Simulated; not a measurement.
# CaMg2As2, a composed functional: a self-consistent calculation at fixed positions

Program: an electronic-structure code (development build), plane waves with its own PAW datasets. The cell is strained, with displaced atoms. It was generated, and needn't be a real material.

## Input

Lengths are in Å, energies in eV and positions fractional. Keys for the starting density, mixing and convergence are left out.

```yaml
crystal:
  lattice:
    - [2.082811, 3.591022, 0.053074]
    - [-2.113552, 3.608771, -0.048565]
    - [0.166979, 0.004277, 7.022496]
  atoms:
    - { symbol: Ca, position: [0.003869, 0.045009, 0.001498] }
    - { symbol: Mg, position: [0.328913, 0.327064, 0.618037] }
    - { symbol: Mg, position: [0.610199, 0.680313, 0.36546] }
    - { symbol: As, position: [0.343878, 0.382696, 0.271277] }
    - { symbol: As, position: [0.698959, 0.642803, 0.763928] }
kpoints:
  mp_grid: { grid: [3, 3, 2], shift: [0, 0, 0] }
magnetization:
  spin_polarized: false
scf:
  occupations: { method: fermi_dirac, width: 0.09 }
hamiltonian:
  pseudopotentials: { kind: paw }
  xc:
    exchange: pbe
    correlation: pbe
    exx: { coeff: 0.424, omega: 0.123 }
basis:
  ecutwfc: 420
```

## Result

The hybrid ran on the mesh above. Its free energy and density were then corrected to a 5×5×3 mesh, by adding the change that a PBE run showed between the two meshes.

- Free energy: -15387.4763 eV per cell, -3077.4953 eV per atom (its zero depends on the PAW datasets)
- Valence electrons: 60
- k-points at the start of the run: 10
- Spin: not polarised

Electrons near each atom are the smooth valence density's integral over a sphere (radii in Å: Ca 1.40, Mg 1.40, As 1.40). The spheres may overlap, only waves up to 11 Å⁻¹ are summed, and the values aren't ionic charges.

| Atom | Electrons |
|---|---|
| Ca 1 | 8.42 |
| Mg 2 | 9.20 |
| Mg 3 | 9.36 |
| As 4 | 14.48 |
| As 5 | 14.33 |

Long-wave Fourier components of the smooth valence density, as the integral over the cell of the density times exp(-iG·r), in electrons:

| h k l | d, Å | Re | Im |
|---|---|---|---|
| 0 0 1 | 7.016 | -4.78 | -0.63 |
| 0 1 0 | 3.637 | -16.3 | -0.42 |
| 1 0 0 | 3.610 | -13.0 | -0.65 |
| 1 1 0 | 3.600 | -7.88 | -1.21 |
| 0 0 2 | 3.508 | -15.8 | 4.80 |
| 0 1 -1 | 3.284 | 17.1 | -0.78 |
| 1 0 1 | 3.266 | 1.66 | 7.98 |
| 1 1 1 | 3.205 | 19.4 | -9.46 |
| 1 1 -1 | 3.201 | -0.38 | 1.88 |
| 0 1 1 | 3.176 | 4.66 | 1.58 |
| 1 0 -1 | 3.156 | 23.3 | -0.79 |
| 0 1 -2 | 2.578 | 28.1 | -1.06 |
| 1 0 2 | 2.570 | 3.36 | -6.19 |
| 1 1 2 | 2.514 | 20.9 | -0.56 |

This state isn't known to be the ground state.
